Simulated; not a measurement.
# TlCs2F6H, a composed functional: a self-consistent calculation at fixed positions

Program: an electronic-structure code (development build), plane waves with its own PAW datasets. The cell is a known structure type with other elements put in, then strained and with its atoms displaced. It was generated, and needn't be a real material.

## Input

Lengths are in Å, energies in eV and positions fractional. Keys for the starting density, mixing and convergence are left out.

```yaml
crystal:
  lattice:
    - [0.043401, 4.636029, 4.613511]
    - [4.960951, -0.214974, 4.871885]
    - [4.695636, 4.629089, 0.050341]
  atoms:
    - { symbol: Tl, position: [0.505453, 0.477806, 0.521662] }
    - { symbol: Cs, position: [0.276371, 0.218548, 0.232016] }
    - { symbol: Cs, position: [0.728422, 0.752779, 0.783336] }
    - { symbol: F, position: [0.762791, 0.263703, 0.204944] }
    - { symbol: F, position: [0.227203, 0.7586, 0.238411] }
    - { symbol: F, position: [0.229897, 0.774649, 0.80365] }
    - { symbol: F, position: [0.760226, 0.21748, 0.78922] }
    - { symbol: F, position: [0.223702, 0.23205, 0.787718] }
    - { symbol: F, position: [0.762127, 0.797498, 0.230134] }
    - { symbol: H, position: [0.041106, 0.983365, 0.977966] }
kpoints:
  mp_grid: { grid: [2, 2, 2], shift: [0, 0, 0] }
magnetization:
  spin_polarized: false
scf:
  occupations: { method: gaussian, width: 0.0259 }
hamiltonian:
  pseudopotentials: { kind: paw }
  xc: { preset: r2scan0, exx: 0.217 }
basis:
  ecutwfc: 500
```

## Result

The hybrid ran on the mesh above. Its free energy and density were then corrected to a 4×3×4 mesh, by adding the change that an r2SCAN run showed between the two meshes.

- Free energy: -27698.4102 eV per cell, -2769.8410 eV per atom (its zero depends on the PAW datasets)
- Valence electrons: 74
- k-points at the start of the run: 8
- Spin: not polarised

Electrons near each atom are the smooth valence density's integral over a sphere (radii in Å: Tl 1.40, Cs 1.40, F 0.96, H 0.66). The spheres may overlap, only waves up to 11 Å⁻¹ are summed, and the values aren't ionic charges.

| Atom | Electrons |
|---|---|
| Tl 1 | 10.71 |
| Cs 2 | 6.67 |
| Cs 3 | 6.67 |
| F 4 | 6.61 |
| F 5 | 6.61 |
| F 6 | 6.61 |
| F 7 | 6.61 |
| F 8 | 6.62 |
| F 9 | 6.60 |
| H 10 | 0.17 |

Long-wave Fourier components of the smooth valence density, as its integral over the cell times exp(-iG·r), in electrons:

| h k l | d, Å | Re | Im |
|---|---|---|---|
| 0 1 0 | 5.774 | -3.27 | -1.34 |
| 1 1 1 | 5.437 | -4.01 | -0.28 |
| 1 0 0 | 5.370 | -6.90 | 0.40 |
| 0 0 1 | 5.364 | 1.19 | 0.81 |
| 0 1 1 | 4.795 | 13.0 | -0.53 |
| 1 0 1 | 4.733 | 11.9 | -0.57 |
| 1 1 0 | 4.707 | 12.3 | 0.91 |
| 1 2 1 | 3.471 | 5.24 | 7.99 |
| 1 -1 0 | 3.446 | 3.79 | -1.94 |
| 0 1 -1 | 3.409 | 4.26 | 0.63 |
| 1 1 2 | 3.296 | 5.00 | -1.02 |
| 2 1 1 | 3.270 | 3.71 | -1.74 |
| 1 0 -1 | 3.258 | 4.09 | 0.62 |
| 0 2 1 | 2.985 | -9.12 | -0.58 |

This state isn't known to be the ground state.
